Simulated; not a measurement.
# La6Sb2O6, PBE: a self-consistent calculation at fixed positions

Program: an electronic-structure code (development build), plane waves with its own PAW datasets. The cell matches entry 4102587 of the Crystallography Open Database, at 1.005 times its volume per atom.

## Input

Lengths are in Å, energies in eV and positions fractional. Keys for the starting density, mixing and convergence are left out.

```yaml
crystal:
  lattice:
    - [0.0, 4.11202, 0.0]
    - [6.939847, -2.05601, 0.0]
    - [-1.03073, 2.05601, -10.86064]
  atoms:
    - { symbol: La, position: [0.61891, 0.79292, 0.5551] }
    - { symbol: La, position: [0.38109, 0.20708, 0.4449] }
    - { symbol: La, position: [0.62741, 0.35633, 0.10151] }
    - { symbol: La, position: [0.37259, 0.64367, 0.89849] }
    - { symbol: La, position: [0.15413, 0.10214, 0.79388] }
    - { symbol: La, position: [0.84587, 0.89786, 0.20612] }
    - { symbol: Sb, position: [0.12196, 0.56169, 0.31777] }
    - { symbol: Sb, position: [0.87804, 0.43831, 0.68223] }
    - { symbol: O, position: [0.1891, 0.9672, 0.589] }
    - { symbol: O, position: [0.8109, 0.0328, 0.411] }
    - { symbol: O, position: [0.4367, 0.0751, 0.2017] }
    - { symbol: O, position: [0.5633, 0.9249, 0.7983] }
    - { symbol: O, position: [0.1614, 0.3105, 0.9877] }
    - { symbol: O, position: [0.8386, 0.6895, 0.0123] }
kpoints:
  mp_grid: { grid: [5, 3, 2], shift: [0.0, 0.5, 0.0] }
magnetization:
  spin_polarized: false
scf:
  occupations: { method: fermi_dirac }
  lower_state_search: "off"
hamiltonian:
  pseudopotentials: { kind: paw }
  xc: pbe
basis:
  ecutwfc: 420
```

## Result

- Free energy: -53898.8294 eV per cell, -3849.9164 eV per atom (its zero depends on the PAW datasets)
- Energy extrapolated to zero smearing: -53898.8235 eV per cell
- Valence electrons: 132
- k-points at the start of the run: 16
- Spin: not polarised

Electrons near each atom are the smooth valence density's integral over a sphere (radii in Å: La 1.40, Sb 1.40, O 0.95). The spheres may overlap, only waves up to 11 Å⁻¹ are summed, and the values aren't ionic charges.

| Atom | Electrons |
|---|---|
| La 1 | 8.21 |
| La 2 | 8.21 |
| La 3 | 8.27 |
| La 4 | 8.27 |
| La 5 | 8.27 |
| La 6 | 8.27 |
| Sb 7 | 13.23 |
| Sb 8 | 13.23 |
| O 9 | 5.70 |
| O 10 | 5.70 |
| O 11 | 5.66 |
| O 12 | 5.66 |
| O 13 | 5.65 |
| O 14 | 5.65 |

Long-wave Fourier components of the smooth valence density, as its integral over the cell times exp(-iG·r), in electrons:

| h k l | d, Å | Re | Im |
|---|---|---|---|
| 0 0 1 | 10.861 | -3.95 | 0.00 |
| 0 1 -1 | 6.096 | -9.59 | 0.00 |
| 0 1 1 | 5.595 | -9.12 | 0.00 |
| 0 0 2 | 5.430 | -6.89 | 0.00 |
| 0 1 -2 | 4.480 | 1.85 | 0.00 |
| 0 1 2 | 4.086 | -4.97 | 0.00 |
| 1 0 0 | 3.896 | 5.49 | 0.00 |
| 1 -1 1 | 3.896 | 5.49 | 0.00 |
| 1 0 1 | 3.860 | -4.19 | 0.00 |
| 1 -1 0 | 3.860 | -4.19 | 0.00 |
| 0 0 3 | 3.620 | 5.85 | 0.00 |
| 1 0 -1 | 3.501 | -3.02 | 0.00 |
| 1 -1 2 | 3.501 | -3.02 | 0.00 |
| 0 2 0 | 3.454 | 13.8 | 0.00 |

This state isn't known to be the ground state.
